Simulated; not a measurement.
# NiBaY2O5, r2SCAN: a self-consistent calculation at fixed positions

Program: an electronic-structure code (development build), plane waves with its own PAW datasets. The cell is a slab in vacuum. It was generated, and needn't be a real material.

## Input

Lengths are in Å, energies in eV and positions fractional. Keys for the starting density, mixing and convergence are left out.

```yaml
crystal:
  lattice:
    - [6.867581, 0.0, 0.0]
    - [2.636616, 5.346229, 0.0]
    - [0.0, 0.0, 19.99578785]
  atoms:
    - { symbol: Ni, position: [0.122929, 0.434505, 0.51987491] }
    - { symbol: Ba, position: [0.010174, 0.988809, 0.42992366] }
    - { symbol: "Y", position: [0.65509, 0.670779, 0.4683757] }
    - { symbol: "Y", position: [0.588149, 0.192196, 0.57491047] }
    - { symbol: O, position: [0.427235, 0.035867, 0.48864228] }
    - { symbol: O, position: [0.43382, 0.5195, 0.49078448] }
    - { symbol: O, position: [0.80566, 0.827393, 0.55107481] }
    - { symbol: O, position: [0.806182, 0.355782, 0.55588249] }
    - { symbol: O, position: [0.025214, 0.490931, 0.42508953] }
kpoints:
  mp_grid: { grid: [3, 4, 1], shift: [0.5, 0.5, 0.0] }
magnetization:
  spin_polarized: false
scf:
  occupations: { method: fermi_dirac }
  lower_state_search: "off"
hamiltonian:
  pseudopotentials: { kind: paw }
  xc: r2scan
efield:
  axis: 3
  dipole_correction: true
  amplitude: -0.038
basis:
  ecutwfc: 500
```

## Result

- Free energy: -22374.8955 eV per cell, -2486.0995 eV per atom (its zero depends on the PAW datasets)
- Energy extrapolated to zero smearing: -22374.7595 eV per cell
- Valence electrons: 80
- k-points at the start of the run: 6
- Spin: not polarised

Electrons near each atom are the smooth valence density's integral over a sphere (radii in Å: Ni 1.38, Ba 1.40, Y 1.40, O 0.95). The spheres may overlap, only waves up to 11 Å⁻¹ are summed, and the values aren't ionic charges.

| Atom | Electrons |
|---|---|
| Ni 1 | 17.02 |
| Ba 2 | 7.26 |
| Y 3 | 9.09 |
| Y 4 | 9.01 |
| O 5 | 5.60 |
| O 6 | 5.58 |
| O 7 | 5.62 |
| O 8 | 5.57 |
| O 9 | 5.55 |

Long-wave Fourier components of the smooth valence density, as its integral over the cell times exp(-iG·r), in electrons:

| h k l | d, Å | Re | Im |
|---|---|---|---|
| 0 0 1 | 19.996 | -75.4 | 1.36 |
| 0 0 2 | 9.998 | 62.7 | -2.87 |
| 0 0 3 | 6.665 | -45.5 | 4.51 |
| 1 0 0 | 6.159 | 6.28 | 4.78 |
| 1 0 1 | 5.886 | -9.30 | -7.96 |
| 1 0 -1 | 5.886 | -1.52 | 0.63 |
| 1 1 0 | 5.385 | -17.5 | 6.68 |
| 0 1 0 | 5.346 | -16.1 | -6.71 |
| 1 0 2 | 5.244 | 9.74 | 7.18 |
| 1 0 -2 | 5.244 | -3.56 | -5.97 |
| 1 1 1 | 5.200 | 12.5 | -6.49 |
| 1 1 -1 | 5.200 | 22.1 | -5.38 |
| 0 1 1 | 5.165 | 21.3 | 5.71 |
| 0 1 -1 | 5.165 | 10.7 | 6.24 |

This state isn't known to be the ground state.
